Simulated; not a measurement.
# Au8In4Rb2, LDA: a self-consistent calculation at fixed positions

Program: an electronic-structure code (development build), plane waves with its own PAW datasets. The cell matches entry 4110909 of the Crystallography Open Database, at 1.025 times its volume per atom.

## Input

Lengths are in Å, energies in eV and positions fractional. Keys for the starting density, mixing and convergence are left out.

```yaml
crystal:
  lattice:
    - [-4.454225, 4.454225, 4.171238]
    - [4.454225, -4.454225, 4.171238]
    - [4.454225, 4.454225, -4.171238]
  atoms:
    - { symbol: Au, position: [0.98644, 0.48644, 0.80394] }
    - { symbol: Au, position: [0.48644, 0.6825, 0.5] }
    - { symbol: Au, position: [0.6825, 0.1825, 0.19606] }
    - { symbol: Au, position: [0.1825, 0.98644, 0.5] }
    - { symbol: Au, position: [0.51356, 0.3175, 0.5] }
    - { symbol: Au, position: [0.01356, 0.51356, 0.19606] }
    - { symbol: Au, position: [0.8175, 0.01356, 0.5] }
    - { symbol: Au, position: [0.3175, 0.8175, 0.80394] }
    - { symbol: In, position: [0.641, 0.141, 0.782] }
    - { symbol: In, position: [0.141, 0.359, 0.5] }
    - { symbol: In, position: [0.359, 0.859, 0.218] }
    - { symbol: In, position: [0.859, 0.641, 0.5] }
    - { symbol: Rb, position: [0.25, 0.25, 0.0] }
    - { symbol: Rb, position: [0.75, 0.75, 0.0] }
kpoints:
  mp_grid: { grid: [3, 3, 3], shift: [0.5, 0.5, 0.5] }
magnetization:
  spin_polarized: false
scf:
  occupations: { method: fermi_dirac }
  lower_state_search: "off"
hamiltonian:
  pseudopotentials: { kind: paw }
  xc: lda
basis:
  ecutwfc: 420
```

## Result

- Free energy: -131093.1223 eV per cell, -9363.7945 eV per atom (its zero depends on the PAW datasets)
- Energy extrapolated to zero smearing: -131093.0089 eV per cell
- Valence electrons: 222
- k-points at the start of the run: 6
- Spin: not polarised

Electrons near each atom are the smooth valence density's integral over a sphere (radii in Å: Au 1.40, In 1.40, Rb 1.40). The spheres may overlap, only waves up to 11 Å⁻¹ are summed, and the values aren't ionic charges.

| Atom | Electrons |
|---|---|
| Au 1 | 17.85 |
| Au 2 | 17.85 |
| Au 3 | 17.85 |
| Au 4 | 17.85 |
| Au 5 | 17.85 |
| Au 6 | 17.85 |
| Au 7 | 17.85 |
| Au 8 | 17.85 |
| In 9 | 11.48 |
| In 10 | 11.48 |
| In 11 | 11.48 |
| In 12 | 11.48 |
| Rb 13 | 7.48 |
| Rb 14 | 7.48 |

Long-wave Fourier components of the smooth valence density, as its integral over the cell times exp(-iG·r), in electrons:

| h k l | d, Å | Re | Im |
|---|---|---|---|
| 0 0 1 | 6.299 | -48.6 | 0.00 |
| 1 -1 0 | 6.299 | -48.6 | 0.00 |
| 1 -1 1 | 4.454 | -36.1 | 0.00 |
| 1 -1 -1 | 4.454 | -36.1 | 0.00 |
| 1 1 -1 | 4.171 | -30.9 | 0.00 |
| 2 -1 0 | 3.595 | -15.6 | 0.00 |
| 2 -1 -1 | 3.595 | 15.6 | 0.00 |
| 0 1 1 | 3.595 | -15.6 | 0.00 |
| 0 1 -2 | 3.595 | 15.6 | 0.00 |
| 1 0 1 | 3.595 | 15.6 | 0.00 |
| 1 0 -2 | 3.595 | -15.6 | 0.00 |
| 1 -2 0 | 3.595 | 15.6 | 0.00 |
| 1 -2 1 | 3.595 | -15.6 | 0.00 |
| 2 0 -1 | 3.478 | -6.41 | 0.00 |

This state isn't known to be the ground state.
